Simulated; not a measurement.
# Mn2Ge2Er, r2SCAN +U: a self-consistent calculation at fixed positions

Program: an electronic-structure code (development build), plane waves with its own PAW datasets. The cell is a known structure type with other elements put in, at an estimated volume. It was generated, and needn't be a real material.

## Input

Lengths are in Å, energies in eV and positions fractional. Keys for the starting density, mixing and convergence are left out.

```yaml
crystal:
  lattice:
    - [0.0, 4.038832, 0.0]
    - [4.038832, 0.0, 0.0]
    - [2.019416, 2.019416, -5.350014]
  atoms:
    - { symbol: Mn, position: [0.75, 0.25, 0.5] }
    - { symbol: Mn, position: [0.25, 0.75, 0.5] }
    - { symbol: Ge, position: [0.375, 0.375, 0.25] }
    - { symbol: Ge, position: [0.625, 0.625, 0.75] }
    - { symbol: Er, position: [0.0, 0.0, 0.0] }
kpoints:
  mp_grid: { grid: [5, 5, 4], shift: [0.0, 0.0, 0.5] }
magnetization:
  spin_polarized: false
scf:
  occupations: { method: fermi_dirac }
hamiltonian:
  pseudopotentials: { kind: paw }
  xc: r2scan
  hubbard:
    projectors: all-electron-ortho-atomic
    sites:
      - { species: Er, l: f, u: 6.83, j: 0.55 }
      - { species: Mn, l: d, u: 7.29, j: 0.87 }
basis:
  ecutwfc: 500
```

## Result

- Free energy: -28499.1790 eV per cell, -5699.8358 eV per atom (its zero depends on the PAW datasets)
- Energy extrapolated to zero smearing: -28499.1471 eV per cell
- Valence electrons: 80
- k-points at the start of the run: 50 (the crystal's symmetry wasn't imposed)
- Spin: not polarised

Electrons near each atom are the smooth valence density's integral over a sphere (radii in Å: Mn 1.40, Ge 1.40, Er 1.40). The spheres may overlap, only waves up to 11 Å⁻¹ are summed, and the values aren't ionic charges.

| Atom | Electrons |
|---|---|
| Mn 1 | 14.65 |
| Mn 2 | 14.65 |
| Ge 3 | 13.36 |
| Ge 4 | 13.36 |
| Er 5 | 20.08 |

Eigenvalues of the Hubbard occupation matrices (for one spin):

- Mn 1 3d: 0.08 0.09 0.87 0.92 0.93
- Mn 2 3d: 0.08 0.09 0.87 0.92 0.93
- Er 5 4f: 0.00 0.96 0.98 0.99 1.00 1.00 1.00

Long-wave Fourier components of the smooth valence density, as its integral over the cell times exp(-iG·r), in electrons:

| h k l | d, Å | Re | Im |
|---|---|---|---|
| 0 0 1 | 5.350 | -7.54 | 0.00 |
| 0 1 0 | 3.779 | 1.13 | 0.00 |
| 0 1 1 | 3.779 | 1.10 | 0.00 |
| 1 0 0 | 3.779 | 1.08 | 0.00 |
| 1 0 1 | 3.779 | 1.27 | 0.00 |
| 1 1 1 | 2.856 | 12.8 | 0.00 |
| 1 -1 0 | 2.856 | 12.7 | 0.00 |
| 0 0 2 | 2.675 | 14.6 | 0.00 |
| 0 1 2 | 2.673 | 26.4 | 0.00 |
| 0 1 -1 | 2.673 | 26.4 | 0.00 |
| 1 0 2 | 2.673 | 26.3 | 0.00 |
| 1 0 -1 | 2.673 | 26.4 | 0.00 |
| 1 1 0 | 2.519 | 31.4 | 0.00 |
| 1 1 2 | 2.519 | 31.4 | 0.00 |

This state isn't known to be the ground state.
